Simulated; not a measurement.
# Bi2S2, revPBE: a self-consistent calculation at fixed positions

Program: an electronic-structure code (development build), plane waves with its own PAW datasets. The cell is a known structure type with other elements put in, then strained and with its atoms displaced. It was generated, and needn't be a real material.

## Input

Lengths are in Å, energies in eV and positions fractional. Keys for the starting density, mixing and convergence are left out.

```yaml
crystal:
  lattice:
    - [2.966851, 2.946633, -0.003324]
    - [2.975815, -2.956053, -0.11755]
    - [1.189928, -0.224366, -11.466781]
  atoms:
    - { symbol: Bi, position: [0.837669, 0.770398, 0.372824] }
    - { symbol: Bi, position: [0.184427, 0.151822, 0.666235] }
    - { symbol: S, position: [0.809323, 0.763778, 0.601036] }
    - { symbol: S, position: [0.219618, 0.199951, 0.428543] }
kpoints:
  mp_grid: { grid: [4, 4, 2], shift: [0.0, 0.0, 0.5] }
magnetization:
  spin_polarized: false
scf:
  occupations: { method: fermi_dirac }
  lower_state_search: "off"
hamiltonian:
  pseudopotentials: { kind: paw }
  xc: revpbe
basis:
  ecutwfc: 420
```

## Result

- Free energy: -26623.7399 eV per cell, -6655.9350 eV per atom (its zero depends on the PAW datasets)
- Energy extrapolated to zero smearing: -26623.6925 eV per cell
- Valence electrons: 42
- k-points at the start of the run: 16
- Spin: not polarised

Electrons near each atom are the smooth valence density's integral over a sphere (radii in Å: Bi 1.40, S 1.32). The spheres may overlap, only waves up to 11 Å⁻¹ are summed, and the values aren't ionic charges.

| Atom | Electrons |
|---|---|
| Bi 1 | 12.72 |
| Bi 2 | 12.74 |
| S 3 | 5.31 |
| S 4 | 5.25 |

Long-wave Fourier components of the smooth valence density, as its integral over the cell times exp(-iG·r), in electrons:

| h k l | d, Å | Re | Im |
|---|---|---|---|
| 0 0 1 | 11.434 | -26.7 | 3.01 |
| 0 0 2 | 5.717 | -1.93 | 0.75 |
| 1 0 0 | 4.174 | 11.7 | -0.88 |
| 0 1 0 | 4.168 | 8.86 | 1.98 |
| 0 1 1 | 4.069 | 5.30 | 1.18 |
| 1 0 1 | 3.999 | 2.90 | -0.60 |
| 1 0 -1 | 3.847 | -17.3 | -1.01 |
| 0 0 3 | 3.811 | 17.3 | -6.63 |
| 0 1 -1 | 3.779 | -14.9 | -6.13 |
| 0 1 2 | 3.568 | -12.0 | -0.44 |
| 1 0 2 | 3.472 | -10.7 | 3.74 |
| 1 0 -2 | 3.279 | 8.00 | 1.78 |
| 0 1 -2 | 3.198 | 7.53 | 4.95 |
| 0 1 3 | 2.988 | 5.58 | -0.48 |

This state isn't known to be the ground state.
